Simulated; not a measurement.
# Pb2Pd2O4, PBE with spin-orbit coupling: a self-consistent calculation at fixed positions

Program: an electronic-structure code (development build), plane waves with its own PAW datasets. The cell is strained, with displaced atoms. It was generated, and needn't be a real material.

## Input

Lengths are in Å, energies in eV and positions fractional. Keys for the starting density, mixing and convergence are left out.

```yaml
crystal:
  lattice:
    - [0.078206, -0.099892, 4.683552]
    - [4.989805, -2.947974, 2.47971]
    - [4.765058, 2.694217, -2.320948]
  atoms:
    - { symbol: Pb, position: [0.022394, 0.756242, 0.235361] }
    - { symbol: Pb, position: [0.993228, 0.239916, 0.761807] }
    - { symbol: Pd, position: [0.514748, 0.993076, 0.506512], spin: 1, spin_axis: [0.80143, 0.45314, -0.39036] }
    - { symbol: Pd, position: [0.495435, 0.500309, 0.003], spin: 1, spin_axis: [0.80143, 0.45314, -0.39036] }
    - { symbol: O, position: [0.99166, 0.36643, 0.348853] }
    - { symbol: O, position: [0.485506, 0.146083, 0.149445] }
    - { symbol: O, position: [0.995325, 0.649791, 0.650747] }
    - { symbol: O, position: [0.501551, 0.853495, 0.847467] }
kpoints:
  mp_grid: { grid: [5, 4, 4], shift: [0.5, 0.5, 0.5] }
magnetization:
  noncollinear: true
  spin_orbit: true
scf:
  occupations: { method: fermi_dirac }
hamiltonian:
  pseudopotentials: { kind: paw_fr }
  xc: pbe
basis:
  ecutwfc: 420
```

## Result

- Free energy: -40105.4908 eV per cell, -5013.1863 eV per atom (its zero depends on the PAW datasets)
- Energy extrapolated to zero smearing: -40105.4765 eV per cell
- Valence electrons: 88
- k-points at the start of the run: 80
- Spin: spinor wavefunctions, with every site's spin moment under 0.01 μB

Electrons near each atom are the smooth valence density's integral over a sphere (radii in Å: Pb 1.40, Pd 1.40, O 0.95). The spheres may overlap, only waves up to 11 Å⁻¹ are summed, and the values aren't ionic charges.

| Atom | Electrons |
|---|---|
| Pb 1 | 11.95 |
| Pb 2 | 12.00 |
| Pd 3 | 17.52 |
| Pd 4 | 17.34 |
| O 5 | 5.59 |
| O 6 | 5.62 |
| O 7 | 5.62 |
| O 8 | 5.61 |

Long-wave Fourier components of the smooth valence density, as the integral over the cell of the density times exp(-iG·r), in electrons:

| h k l | d, Å | Re | Im |
|---|---|---|---|
| 0 1 0 | 4.921 | 0.80 | 1.04 |
| 0 1 1 | 4.870 | -14.8 | 0.83 |
| 0 0 1 | 4.708 | 1.71 | 0.39 |
| 1 1 0 | 4.270 | -10.2 | 0.74 |
| 1 0 -1 | 4.167 | -8.19 | -2.02 |
| 1 1 -1 | 3.647 | 9.08 | 0.85 |
| 1 0 0 | 3.502 | -8.53 | 0.00 |
| 1 2 0 | 3.005 | -37.8 | 0.35 |
| 0 2 1 | 2.865 | 0.04 | -1.65 |
| 1 -1 -1 | 2.856 | 36.9 | -1.57 |
| 1 0 -2 | 2.841 | -35.2 | 0.24 |
| 1 1 1 | 2.831 | 35.8 | -1.14 |
| 0 1 -1 | 2.767 | -18.5 | -1.66 |
| 0 1 2 | 2.740 | 1.42 | -0.48 |

This state isn't known to be the ground state.
